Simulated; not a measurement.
# Nb6In2, r2SCAN: a self-consistent calculation at fixed positions

Program: an electronic-structure code (development build), plane waves with its own PAW datasets. The cell is strained, with displaced atoms. It was generated, and needn't be a real material.

## Input

Lengths are in Å, energies in eV and positions fractional. Keys for the starting density, mixing and convergence are left out.

```yaml
crystal:
  lattice:
    - [5.405374, 0.024415, -0.023567]
    - [0.024415, 5.463278, -0.027966]
    - [-0.023567, -0.027966, 5.435806]
  atoms:
    - { symbol: Nb, position: [0.248254, 0.00175, 0.507571] }
    - { symbol: Nb, position: [0.487759, 0.754271, 0.992927] }
    - { symbol: Nb, position: [0.7587, 0.981691, 0.495269] }
    - { symbol: Nb, position: [0.496731, 0.249351, 1.2e-05] }
    - { symbol: Nb, position: [0.0094, 0.505071, 0.752808] }
    - { symbol: Nb, position: [0.994559, 0.504439, 0.238373] }
    - { symbol: In, position: [0.993414, 0.996559, 0.995795] }
    - { symbol: In, position: [0.497236, 0.507791, 0.502367] }
kpoints:
  mp_grid: { grid: [4, 4, 4], shift: [0.0, 0.0, 0.0] }
magnetization:
  spin_polarized: false
scf:
  occupations: { method: tetrahedron }
  lower_state_search: "off"
hamiltonian:
  pseudopotentials: { kind: paw }
  xc: r2scan
basis:
  ecutwfc: 500
```

## Result

- Free energy: -38605.3532 eV per cell, -4825.6691 eV per atom (its zero depends on the PAW datasets)
- Valence electrons: 104
- k-points at the start of the run: 36
- Spin: not polarised

Electrons near each atom are the smooth valence density's integral over a sphere (radii in Å: Nb 1.40, In 1.40). The spheres may overlap, only waves up to 11 Å⁻¹ are summed, and the values aren't ionic charges.

| Atom | Electrons |
|---|---|
| Nb 1 | 11.26 |
| Nb 2 | 11.25 |
| Nb 3 | 11.26 |
| Nb 4 | 11.22 |
| Nb 5 | 11.26 |
| Nb 6 | 11.25 |
| In 7 | 11.75 |
| In 8 | 11.72 |

Long-wave Fourier components of the smooth valence density, as its integral over the cell times exp(-iG·r), in electrons:

| h k l | d, Å | Re | Im |
|---|---|---|---|
| 0 1 0 | 5.463 | 0.28 | 2.49 |
| 0 0 1 | 5.435 | 0.97 | 1.13 |
| 1 0 0 | 5.405 | 0.70 | -1.04 |
| 0 1 -1 | 3.873 | 1.09 | -1.39 |
| 1 1 0 | 3.860 | 0.89 | 1.02 |
| 1 0 -1 | 3.849 | -0.07 | -0.01 |
| 0 1 1 | 3.834 | 0.32 | -0.88 |
| 1 -1 0 | 3.825 | 2.08 | 0.32 |
| 1 0 1 | 3.816 | 2.92 | -0.56 |
| 1 1 -1 | 3.167 | -0.25 | 0.41 |
| 1 -1 1 | 3.130 | -3.06 | -0.10 |
| 1 1 1 | 3.127 | 0.09 | 1.14 |
| 1 -1 -1 | 3.127 | -2.23 | -0.57 |
| 0 2 0 | 2.731 | 25.8 | 0.41 |

This state isn't known to be the ground state.
